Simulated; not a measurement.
# CuLi2O2, r2SCAN0: a self-consistent calculation at fixed positions

Program: an electronic-structure code (development build), plane waves with its own PAW datasets. The cell is a known structure type with other elements put in, at an estimated volume. It was generated, and needn't be a real material.

## Input

Lengths are in Å, energies in eV and positions fractional. Keys for the starting density, mixing and convergence are left out.

```yaml
crystal:
  lattice:
    - [0.0, 2.797568, 0.0]
    - [3.768009, 0.0, 0.0]
    - [1.884004, 1.398784, -4.543153]
  atoms:
    - { symbol: Cu, position: [0.0, 0.5, 0.0], spin: 1.0 }
    - { symbol: Li, position: [0.293, 0.793, 0.414] }
    - { symbol: Li, position: [0.707, 0.207, 0.586] }
    - { symbol: O, position: [0.356, 0.356, 0.288] }
    - { symbol: O, position: [0.644, 0.644, 0.712] }
kpoints:
  mp_grid: { grid: [4, 3, 2], shift: [0, 0, 0] }
magnetization:
  spin_polarized: true
scf:
  occupations: { method: fermi_dirac }
hamiltonian:
  pseudopotentials: { kind: paw }
  xc: r2scan0
basis:
  ecutwfc: 500
```

## Result

The hybrid ran on the mesh above. Its free energy and density were then corrected to a 7×5×4 mesh, by adding the change that an r2SCAN run showed between the two meshes.

- Free energy: -8178.4842 eV per cell, -1635.6968 eV per atom (its zero depends on the PAW datasets)
- Valence electrons: 37
- k-points at the start of the run: 14
- Spin: collinear
- Total spin moment of the cell: about 1.0 μB

Electrons near each atom are the smooth valence density's integral over a sphere (radii in Å: Cu 1.40, Li 1.40, O 0.95). The spheres may overlap, only waves up to 11 Å⁻¹ are summed, and the values aren't ionic charges. The spin moments are the program's own, from other spheres that don't overlap.

| Atom | Electrons | Spin moment, μB |
|---|---|---|
| Cu 1 | 19.27 | 0.74 |
| Li 2 | 3.85 | 0.00 |
| Li 3 | 3.85 | 0.00 |
| O 4 | 5.80 | 0.14 |
| O 5 | 5.80 | 0.14 |

Long-wave Fourier components of the smooth valence density, as its integral over the cell times exp(-iG·r), in electrons:

| h k l | d, Å | Re | Im |
|---|---|---|---|
| 0 0 1 | 4.543 | 9.94 | 0.00 |
| 0 1 0 | 3.481 | -20.4 | 0.00 |
| 0 1 1 | 3.481 | -20.4 | 0.00 |
| 1 0 0 | 2.674 | 7.50 | 0.00 |
| 1 0 1 | 2.674 | 7.50 | 0.00 |
| 0 1 2 | 2.361 | -8.31 | 0.00 |
| 0 1 -1 | 2.361 | -8.31 | 0.00 |
| 0 0 2 | 2.272 | 7.70 | 0.00 |
| 1 -1 0 | 2.246 | -8.54 | 0.00 |
| 1 1 1 | 2.246 | -8.54 | 0.00 |
| 1 0 2 | 2.055 | 19.7 | 0.00 |
| 1 0 -1 | 2.055 | 19.7 | 0.00 |
| 1 1 0 | 2.014 | -10.3 | 0.00 |
| 1 1 2 | 2.014 | -10.3 | 0.00 |

This state isn't known to be the ground state.
